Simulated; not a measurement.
# BeTa, a composed functional with spin-orbit coupling: a self-consistent calculation at fixed positions

Program: an electronic-structure code (development build), plane waves with its own PAW datasets. The cell is a known structure type with other elements put in, then strained and with its atoms displaced. It was generated, and needn't be a real material.

## Input

Lengths are in Å, energies in eV and positions fractional. Keys for the starting density, mixing and convergence are left out.

```yaml
crystal:
  lattice:
    - [2.998221, 0.072851, -0.043509]
    - [0.072851, 2.951839, 0.0006]
    - [-0.043509, 0.0006, 3.130488]
  atoms:
    - { symbol: Be, position: [0.017462, 0.020141, 0.984107] }
    - { symbol: Ta, position: [0.507185, 0.522688, 0.513504] }
kpoints:
  mp_grid: { grid: [4, 4, 4], shift: [0, 0, 0] }
magnetization:
  noncollinear: true
  spin_orbit: true
scf:
  occupations: { method: fermi_dirac }
hamiltonian:
  pseudopotentials: { kind: paw_fr }
  xc:
    exchange: hjs_pbesol
    correlation: pbesol
    exx: { coeff: 0.16, omega: 0.192 }
basis:
  ecutwfc: 420
```

## Result

The hybrid ran on the mesh above. Its free energy and density were then corrected to a 6×6×6 mesh, by adding the change that a PBEsol run showed between the two meshes.

- Free energy: -9929.1618 eV per cell, -4964.5809 eV per atom (its zero depends on the PAW datasets)
- Valence electrons: 15
- k-points at the start of the run: 36
- Spin: spinor wavefunctions, with every site's spin moment under 0.01 μB

Electrons near each atom are the smooth valence density's integral over a sphere (radii in Å: Be 1.31, Ta 1.40). The spheres may overlap, only waves up to 11 Å⁻¹ are summed, and the values aren't ionic charges.

| Atom | Electrons |
|---|---|
| Be 1 | 2.18 |
| Ta 2 | 11.22 |

Long-wave Fourier components of the smooth valence density, as its integral over the cell times exp(-iG·r), in electrons:

| h k l | d, Å | Re | Im |
|---|---|---|---|
| 0 0 1 | 3.130 | -6.17 | 0.68 |
| 1 0 0 | 2.995 | -5.89 | 0.22 |
| 0 1 0 | 2.949 | -5.75 | 0.84 |
| 1 0 -1 | 2.195 | 4.20 | 0.12 |
| 1 1 0 | 2.155 | 3.97 | -0.76 |
| 0 1 1 | 2.148 | 3.93 | -0.87 |
| 0 1 -1 | 2.145 | 3.99 | -0.26 |
| 1 0 1 | 2.134 | 3.91 | -0.49 |
| 1 -1 0 | 2.052 | 3.58 | 0.34 |
| 1 1 -1 | 1.791 | -2.68 | 0.29 |
| 1 1 1 | 1.759 | -2.52 | 0.69 |
| 1 -1 -1 | 1.732 | -2.48 | -0.43 |
| 1 -1 1 | 1.700 | -2.43 | -0.04 |
| 0 0 2 | 1.565 | 1.88 | -0.34 |

This state isn't known to be the ground state.
